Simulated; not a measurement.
# Pd4Mo2La4, PBEsol: a self-consistent calculation at fixed positions

Program: an electronic-structure code (development build), plane waves with its own PAW datasets. The cell is a known structure type with other elements put in, at an estimated volume. It was generated, and needn't be a real material.

## Input

Lengths are in Å, energies in eV and positions fractional. Keys for the starting density, mixing and convergence are left out.

```yaml
crystal:
  lattice:
    - [7.616688, 0.0, 0.0]
    - [0.0, 7.616688, 0.0]
    - [0.0, 0.0, 3.768254]
  atoms:
    - { symbol: Pd, position: [0.3767, 0.8767, 0.0] }
    - { symbol: Pd, position: [0.1233, 0.3767, 0.0] }
    - { symbol: Pd, position: [0.6233, 0.1233, 0.0] }
    - { symbol: Pd, position: [0.8767, 0.6233, 0.0] }
    - { symbol: Mo, position: [0.0, 0.0, 0.0] }
    - { symbol: Mo, position: [0.5, 0.5, 0.0] }
    - { symbol: La, position: [0.1778, 0.6778, 0.5] }
    - { symbol: La, position: [0.3222, 0.1778, 0.5] }
    - { symbol: La, position: [0.8222, 0.3222, 0.5] }
    - { symbol: La, position: [0.6778, 0.8222, 0.5] }
kpoints:
  mp_grid: { grid: [3, 3, 5], shift: [0.5, 0.5, 0.0] }
magnetization:
  spin_polarized: false
scf:
  occupations: { method: fermi_dirac }
  lower_state_search: "off"
hamiltonian:
  pseudopotentials: { kind: paw }
  xc: pbesol
basis:
  ecutwfc: 420
```

## Result

- Free energy: -62067.2423 eV per cell, -6206.7242 eV per atom (its zero depends on the PAW datasets)
- Energy extrapolated to zero smearing: -62066.9843 eV per cell
- Valence electrons: 144
- k-points at the start of the run: 9
- Spin: not polarised

Electrons near each atom are the smooth valence density's integral over a sphere (radii in Å: Pd 1.40, Mo 1.40, La 1.40). The spheres may overlap, only waves up to 11 Å⁻¹ are summed, and the values aren't ionic charges.

| Atom | Electrons |
|---|---|
| Pd 1 | 17.47 |
| Pd 2 | 17.47 |
| Pd 3 | 17.47 |
| Pd 4 | 17.47 |
| Mo 5 | 12.33 |
| Mo 6 | 12.33 |
| La 7 | 8.38 |
| La 8 | 8.38 |
| La 9 | 8.38 |
| La 10 | 8.38 |

Long-wave Fourier components of the smooth valence density, as its integral over the cell times exp(-iG·r), in electrons:

| h k l | d, Å | Re | Im |
|---|---|---|---|
| 1 1 0 | 5.386 | -14.8 | 0.00 |
| 1 -1 0 | 5.386 | -14.8 | 0.00 |
| 0 2 0 | 3.808 | 6.13 | 0.00 |
| 2 0 0 | 3.808 | 6.13 | 0.00 |
| 0 0 1 | 3.768 | 50.7 | 0.00 |
| 1 2 0 | 3.406 | 21.8 | 0.00 |
| 1 -2 0 | 3.406 | -21.8 | 0.00 |
| 2 1 0 | 3.406 | -21.8 | 0.00 |
| 2 -1 0 | 3.406 | 21.8 | 0.00 |
| 1 1 1 | 3.088 | -5.37 | 0.00 |
| 1 1 -1 | 3.088 | -5.37 | 0.00 |
| 1 -1 1 | 3.088 | -5.37 | 0.00 |
| 1 -1 -1 | 3.088 | -5.37 | 0.00 |
| 2 2 0 | 2.693 | 18.5 | 0.00 |

This state isn't known to be the ground state.
